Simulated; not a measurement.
# O6Sr2PdRe, LDA with spin-orbit coupling: a self-consistent calculation at fixed positions

Program: an electronic-structure code (development build), plane waves with its own PAW datasets. The cell is a known structure type with other elements put in, at an estimated volume. It was generated, and needn't be a real material.

## Input

Lengths are in Å, energies in eV and positions fractional. Keys for the starting density, mixing and convergence are left out.

```yaml
crystal:
  lattice:
    - [0.0, 3.928861, 3.928861]
    - [3.928861, 0.0, 3.928861]
    - [3.928861, 3.928861, 0.0]
  atoms:
    - { symbol: O, position: [0.75, 0.25, 0.25] }
    - { symbol: O, position: [0.25, 0.75, 0.25] }
    - { symbol: O, position: [0.25, 0.75, 0.75] }
    - { symbol: O, position: [0.75, 0.25, 0.75] }
    - { symbol: O, position: [0.25, 0.25, 0.75] }
    - { symbol: O, position: [0.75, 0.75, 0.25] }
    - { symbol: Sr, position: [0.25, 0.25, 0.25] }
    - { symbol: Sr, position: [0.75, 0.75, 0.75] }
    - { symbol: Pd, position: [0.5, 0.5, 0.5] }
    - { symbol: Re, position: [0.0, 0.0, 0.0] }
kpoints:
  mp_grid: { grid: [4, 4, 4], shift: [0.0, 0.0, 0.0] }
magnetization:
  noncollinear: true
  spin_orbit: true
scf:
  occupations: { method: fermi_dirac, width: 0.0318 }
hamiltonian:
  pseudopotentials: { kind: paw_fr }
  xc: lda
basis:
  ecutwfc: 420
```

## Result

- Free energy: -27704.5701 eV per cell, -2770.4570 eV per atom (its zero depends on the PAW datasets)
- Energy extrapolated to zero smearing: -27704.5536 eV per cell
- Valence electrons: 89
- k-points at the start of the run: 8
- Spin: spinor wavefunctions, with every site's spin moment under 0.01 μB

Electrons near each atom are the smooth valence density's integral over a sphere (radii in Å: O 0.95, Sr 1.40, Pd 1.40, Re 1.40). The spheres may overlap, only waves up to 11 Å⁻¹ are summed, and the values aren't ionic charges.

| Atom | Electrons |
|---|---|
| O 1 | 5.72 |
| O 2 | 5.72 |
| O 3 | 5.72 |
| O 4 | 5.72 |
| O 5 | 5.72 |
| O 6 | 5.72 |
| Sr 7 | 8.05 |
| Sr 8 | 8.05 |
| Pd 9 | 18.27 |
| Re 10 | 14.43 |

Long-wave Fourier components of the smooth valence density, as its integral over the cell times exp(-iG·r), in electrons:

| h k l | d, Å | Re | Im |
|---|---|---|---|
| 0 1 0 | 4.537 | -3.44 | 0.00 |
| 1 0 0 | 4.537 | -3.44 | 0.00 |
| 1 1 1 | 4.537 | -3.44 | 0.00 |
| 0 0 1 | 4.537 | -3.44 | 0.00 |
| 0 1 1 | 3.929 | 21.8 | 0.00 |
| 1 0 1 | 3.929 | 21.8 | 0.00 |
| 1 1 0 | 3.929 | 21.8 | 0.00 |
| 0 1 -1 | 2.778 | 18.1 | 0.00 |
| 1 0 -1 | 2.778 | 18.1 | 0.00 |
| 1 1 2 | 2.778 | 18.1 | 0.00 |
| 1 2 1 | 2.778 | 18.1 | 0.00 |
| 1 -1 0 | 2.778 | 18.1 | 0.00 |
| 2 1 1 | 2.778 | 18.1 | 0.00 |
| 1 2 2 | 2.369 | -3.19 | 0.00 |

A later search on this cell and these settings reached a lower state, so the state above isn't the ground state.
